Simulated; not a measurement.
# PBO4, PBE: a self-consistent calculation at fixed positions

Program: an electronic-structure code (development build), plane waves with its own PAW datasets. The cell is strained, with displaced atoms. It was generated, and needn't be a real material.

## Input

Lengths are in Å, energies in eV and positions fractional. Keys for the starting density, mixing and convergence are left out.

```yaml
crystal:
  lattice:
    - [-0.03503, 4.38634, -0.019767]
    - [4.315898, -0.03503, 0.084024]
    - [2.076039, 2.190804, -3.23523]
  atoms:
    - { symbol: P, position: [0.008497, 0.00112, 0.000696] }
    - { symbol: B, position: [0.746796, 0.245767, 0.500223] }
    - { symbol: O, position: [0.388566, 0.268816, 0.73889] }
    - { symbol: O, position: [0.742002, 0.134656, 0.257737] }
    - { symbol: O, position: [0.883238, 0.997719, 0.733188] }
    - { symbol: O, position: [0.004401, 0.618986, 0.255094] }
kpoints:
  mp_grid: { grid: [5, 5, 6], shift: [0.0, 0.5, 0.0] }
magnetization:
  spin_polarized: false
scf:
  occupations: { method: fermi_dirac }
  lower_state_search: "off"
hamiltonian:
  pseudopotentials: { kind: paw }
  xc: pbe
basis:
  ecutwfc: 420
```

## Result

- Free energy: -3184.8221 eV per cell, -530.8037 eV per atom (its zero depends on the PAW datasets)
- Energy extrapolated to zero smearing: -3184.8221 eV per cell
- Valence electrons: 32
- k-points at the start of the run: 76
- Spin: not polarised

Electrons near each atom are the smooth valence density's integral over a sphere (radii in Å: P 1.39, B 1.15, O 0.95). The spheres may overlap, only waves up to 11 Å⁻¹ are summed, and the values aren't ionic charges.

| Atom | Electrons |
|---|---|
| P 1 | 10.15 |
| B 2 | 5.40 |
| O 3 | 6.09 |
| O 4 | 6.15 |
| O 5 | 6.03 |
| O 6 | 6.05 |

Long-wave Fourier components of the smooth valence density, as its integral over the cell times exp(-iG·r), in electrons:

| h k l | d, Å | Re | Im |
|---|---|---|---|
| 0 1 0 | 3.665 | 6.20 | -6.66 |
| 1 0 1 | 3.656 | 6.56 | -6.75 |
| 1 0 0 | 3.626 | 6.66 | 6.25 |
| 0 1 1 | 3.536 | 5.89 | 6.41 |
| 0 0 1 | 3.265 | -0.67 | -0.04 |
| 1 -1 0 | 3.100 | 0.22 | -0.34 |
| 1 1 1 | 3.051 | -0.31 | -0.20 |
| 1 -1 1 | 2.288 | 1.08 | 10.8 |
| 1 1 0 | 2.254 | 1.93 | 10.4 |
| 1 -1 -1 | 2.211 | 0.97 | -10.7 |
| 1 1 2 | 2.206 | 1.09 | -10.3 |
| 2 0 1 | 2.193 | -6.13 | 0.34 |
| 0 2 1 | 2.156 | -6.58 | 0.47 |
| 0 1 -1 | 1.975 | -2.81 | -2.19 |

This state isn't known to be the ground state.
